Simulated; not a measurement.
# P2B2Nb8, r2SCAN: a self-consistent calculation at fixed positions

Program: an electronic-structure code (development build), plane waves with its own PAW datasets. The cell is a known structure type with other elements put in, at an estimated volume. It was generated, and needn't be a real material.

## Input

Lengths are in Å, energies in eV and positions fractional. Keys for the starting density, mixing and convergence are left out.

```yaml
crystal:
  lattice:
    - [5.970082, 0.0, 0.0]
    - [0.0, 5.970082, 0.0]
    - [0.0, 0.0, 4.875209]
  atoms:
    - { symbol: P, position: [0.5, 0.5, 0.25] }
    - { symbol: P, position: [0.5, 0.5, 0.75] }
    - { symbol: B, position: [0.0, 0.0, 0.25] }
    - { symbol: B, position: [0.0, 0.0, 0.75] }
    - { symbol: Nb, position: [0.162, 0.662, 0.0] }
    - { symbol: Nb, position: [0.338, 0.162, 0.0] }
    - { symbol: Nb, position: [0.838, 0.338, 0.0] }
    - { symbol: Nb, position: [0.662, 0.838, 0.0] }
    - { symbol: Nb, position: [0.162, 0.338, 0.5] }
    - { symbol: Nb, position: [0.338, 0.838, 0.5] }
    - { symbol: Nb, position: [0.838, 0.662, 0.5] }
    - { symbol: Nb, position: [0.662, 0.162, 0.5] }
kpoints:
  mp_grid: { grid: [3, 3, 4], shift: [0.0, 0.0, 0.0] }
magnetization:
  spin_polarized: false
scf:
  occupations: { method: fermi_dirac, width: 0.0272 }
  lower_state_search: "off"
hamiltonian:
  pseudopotentials: { kind: paw }
  xc: r2scan
total_charge: 1
basis:
  ecutwfc: 500
```

## Result

- Free energy: -38365.6193 eV per cell, -3197.1349 eV per atom (its zero depends on the PAW datasets)
- Energy extrapolated to zero smearing: -38365.6070 eV per cell
- Valence electrons: 119
- k-points at the start of the run: 9
- Spin: not polarised

Electrons near each atom are the smooth valence density's integral over a sphere (radii in Å: P 1.39, B 1.15, Nb 1.40). The spheres may overlap, only waves up to 11 Å⁻¹ are summed, and the values aren't ionic charges.

| Atom | Electrons |
|---|---|
| P 1 | 5.43 |
| P 2 | 5.43 |
| B 3 | 2.71 |
| B 4 | 2.71 |
| Nb 5 | 11.46 |
| Nb 6 | 11.46 |
| Nb 7 | 11.46 |
| Nb 8 | 11.46 |
| Nb 9 | 11.46 |
| Nb 10 | 11.46 |
| Nb 11 | 11.46 |
| Nb 12 | 11.46 |

Long-wave Fourier components of the smooth valence density, as its integral over the cell times exp(-iG·r), in electrons:

| h k l | d, Å | Re | Im |
|---|---|---|---|
| 0 1 0 | 5.970 | -2.72 | 0.00 |
| 1 0 0 | 5.970 | -2.72 | 0.00 |
| 1 1 0 | 4.221 | -10.3 | 0.00 |
| 1 -1 0 | 4.221 | -10.3 | 0.00 |
| 0 2 0 | 2.985 | -18.0 | 0.00 |
| 2 0 0 | 2.985 | -18.0 | 0.00 |
| 1 2 0 | 2.670 | -0.38 | 0.00 |
| 1 -2 0 | 2.670 | -0.38 | 0.00 |
| 2 1 0 | 2.670 | -0.38 | 0.00 |
| 2 -1 0 | 2.670 | -0.38 | 0.00 |
| 0 0 2 | 2.438 | 37.1 | 0.00 |
| 1 2 1 | 2.342 | -29.3 | 0.00 |
| 1 2 -1 | 2.342 | -29.3 | 0.00 |
| 1 -2 1 | 2.342 | 29.3 | 0.00 |

This state isn't known to be the ground state.
